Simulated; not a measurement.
# Ba2Br2F2, PBE: a self-consistent calculation at fixed positions

Program: an electronic-structure code (development build), plane waves with its own PAW datasets. The cell matches entry 9011174 of the Crystallography Open Database, at 1.009 times its volume per atom.

## Input

Lengths are in Å, energies in eV and positions fractional. Keys for the starting density, mixing and convergence are left out.

```yaml
crystal:
  lattice:
    - [4.521375, 0.0, 0.0]
    - [0.0, 4.521375, 0.0]
    - [0.0, 0.0, 7.463078]
  atoms:
    - { symbol: Ba, position: [0.25, 0.25, 0.1911] }
    - { symbol: Ba, position: [0.75, 0.75, 0.8089] }
    - { symbol: Br, position: [0.25, 0.25, 0.6497] }
    - { symbol: Br, position: [0.75, 0.75, 0.3503] }
    - { symbol: F, position: [0.75, 0.25, 0.0] }
    - { symbol: F, position: [0.25, 0.75, 0.0] }
kpoints:
  mp_grid: { grid: [4, 4, 3], shift: [0.0, 0.0, 0.5] }
magnetization:
  spin_polarized: false
scf:
  occupations: { method: cold, width: 0.026 }
  lower_state_search: "off"
hamiltonian:
  pseudopotentials: { kind: paw }
  xc: pbe
basis:
  ecutwfc: 420
```

## Result

- Free energy: -19095.3403 eV per cell, -3182.5567 eV per atom (its zero depends on the PAW datasets)
- Energy extrapolated to zero smearing: -19095.3403 eV per cell
- Valence electrons: 48
- k-points at the start of the run: 12
- Spin: not polarised

Electrons near each atom are the smooth valence density's integral over a sphere (radii in Å: Ba 1.40, Br 1.40, F 0.96). The spheres may overlap, only waves up to 11 Å⁻¹ are summed, and the values aren't ionic charges.

| Atom | Electrons |
|---|---|
| Ba 1 | 7.34 |
| Ba 2 | 7.34 |
| Br 3 | 6.12 |
| Br 4 | 6.12 |
| F 5 | 6.70 |
| F 6 | 6.70 |

Long-wave Fourier components of the smooth valence density, as its integral over the cell times exp(-iG·r), in electrons:

| h k l | d, Å | Re | Im |
|---|---|---|---|
| 0 0 1 | 7.463 | 12.2 | 0.00 |
| 0 1 1 | 3.867 | -2.51 | 0.00 |
| 0 1 -1 | 3.867 | 2.51 | 0.00 |
| 1 0 1 | 3.867 | -2.51 | 0.00 |
| 1 0 -1 | 3.867 | 2.51 | 0.00 |
| 0 0 2 | 3.732 | 2.64 | 0.00 |
| 1 1 0 | 3.197 | -2.73 | 0.00 |
| 1 -1 0 | 3.197 | 2.73 | 0.00 |
| 1 1 1 | 2.939 | 11.8 | 0.00 |
| 1 1 -1 | 2.939 | 11.8 | 0.00 |
| 1 -1 1 | 2.939 | -11.8 | 0.00 |
| 1 -1 -1 | 2.939 | -11.8 | 0.00 |
| 0 1 2 | 2.878 | -9.37 | 0.00 |
| 0 1 -2 | 2.878 | 9.37 | 0.00 |

This state isn't known to be the ground state.
